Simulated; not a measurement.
# Ir4Pt6Si4, PBE: a self-consistent calculation at fixed positions

Program: an electronic-structure code (development build), plane waves with its own PAW datasets. The cell is a known structure type with other elements put in, at an estimated volume. It was generated, and needn't be a real material.

## Input

Lengths are in Å, energies in eV and positions fractional. Keys for the starting density, mixing and convergence are left out.

```yaml
crystal:
  lattice:
    - [6.153844, 0.0, 0.0]
    - [0.0, 8.413749, 0.0]
    - [0.0, 0.0, 3.908575]
  atoms:
    - { symbol: Ir, position: [0.391, 0.16984, 0.0] }
    - { symbol: Ir, position: [0.609, 0.83016, 0.0] }
    - { symbol: Ir, position: [0.891, 0.33016, 0.0] }
    - { symbol: Ir, position: [0.109, 0.66984, 0.0] }
    - { symbol: Pt, position: [0.19141, 0.41333, 0.5] }
    - { symbol: Pt, position: [0.80859, 0.58667, 0.5] }
    - { symbol: Pt, position: [0.69141, 0.08667, 0.5] }
    - { symbol: Pt, position: [0.30859, 0.91333, 0.5] }
    - { symbol: Pt, position: [0.0, 0.0, 0.0] }
    - { symbol: Pt, position: [0.5, 0.5, 0.0] }
    - { symbol: Si, position: [0.0753, 0.1501, 0.5] }
    - { symbol: Si, position: [0.9247, 0.8499, 0.5] }
    - { symbol: Si, position: [0.5753, 0.3499, 0.5] }
    - { symbol: Si, position: [0.4247, 0.6501, 0.5] }
kpoints:
  mp_grid: { grid: [3, 2, 5], shift: [0.0, 0.5, 0.0] }
magnetization:
  spin_polarized: false
scf:
  occupations: { method: fermi_dirac, width: 0.041 }
  lower_state_search: "off"
hamiltonian:
  pseudopotentials: { kind: paw }
  xc: pbe
basis:
  ecutwfc: 420
```

## Result

- Free energy: -125423.7803 eV per cell, -8958.8415 eV per atom (its zero depends on the PAW datasets)
- Energy extrapolated to zero smearing: -125423.7484 eV per cell
- Valence electrons: 192
- k-points at the start of the run: 6
- Spin: not polarised

Electrons near each atom are the smooth valence density's integral over a sphere (radii in Å: Ir 1.40, Pt 1.40, Si 1.40). The spheres may overlap, only waves up to 11 Å⁻¹ are summed, and the values aren't ionic charges.

| Atom | Electrons |
|---|---|
| Ir 1 | 15.86 |
| Ir 2 | 15.86 |
| Ir 3 | 15.86 |
| Ir 4 | 15.86 |
| Pt 5 | 17.29 |
| Pt 6 | 17.29 |
| Pt 7 | 17.29 |
| Pt 8 | 17.29 |
| Pt 9 | 17.52 |
| Pt 10 | 17.52 |
| Si 11 | 4.23 |
| Si 12 | 4.23 |
| Si 13 | 4.23 |
| Si 14 | 4.23 |

Long-wave Fourier components of the smooth valence density, as its integral over the cell times exp(-iG·r), in electrons:

| h k l | d, Å | Re | Im |
|---|---|---|---|
| 1 1 0 | 4.967 | -4.19 | 0.00 |
| 1 -1 0 | 4.967 | -4.19 | 0.00 |
| 0 2 0 | 4.207 | 23.0 | 0.00 |
| 0 0 1 | 3.909 | 15.3 | 0.00 |
| 1 2 0 | 3.473 | 13.8 | 0.00 |
| 1 -2 0 | 3.473 | -13.8 | 0.00 |
| 2 0 0 | 3.077 | -0.04 | 0.00 |
| 1 1 1 | 3.072 | 18.2 | 0.00 |
| 1 1 -1 | 3.072 | 18.2 | 0.00 |
| 1 -1 1 | 3.072 | 18.2 | 0.00 |
| 1 -1 -1 | 3.072 | 18.2 | 0.00 |
| 2 1 0 | 2.890 | 15.9 | 0.00 |
| 2 -1 0 | 2.890 | -15.9 | 0.00 |
| 0 2 1 | 2.863 | -17.5 | 0.00 |

This state isn't known to be the ground state.
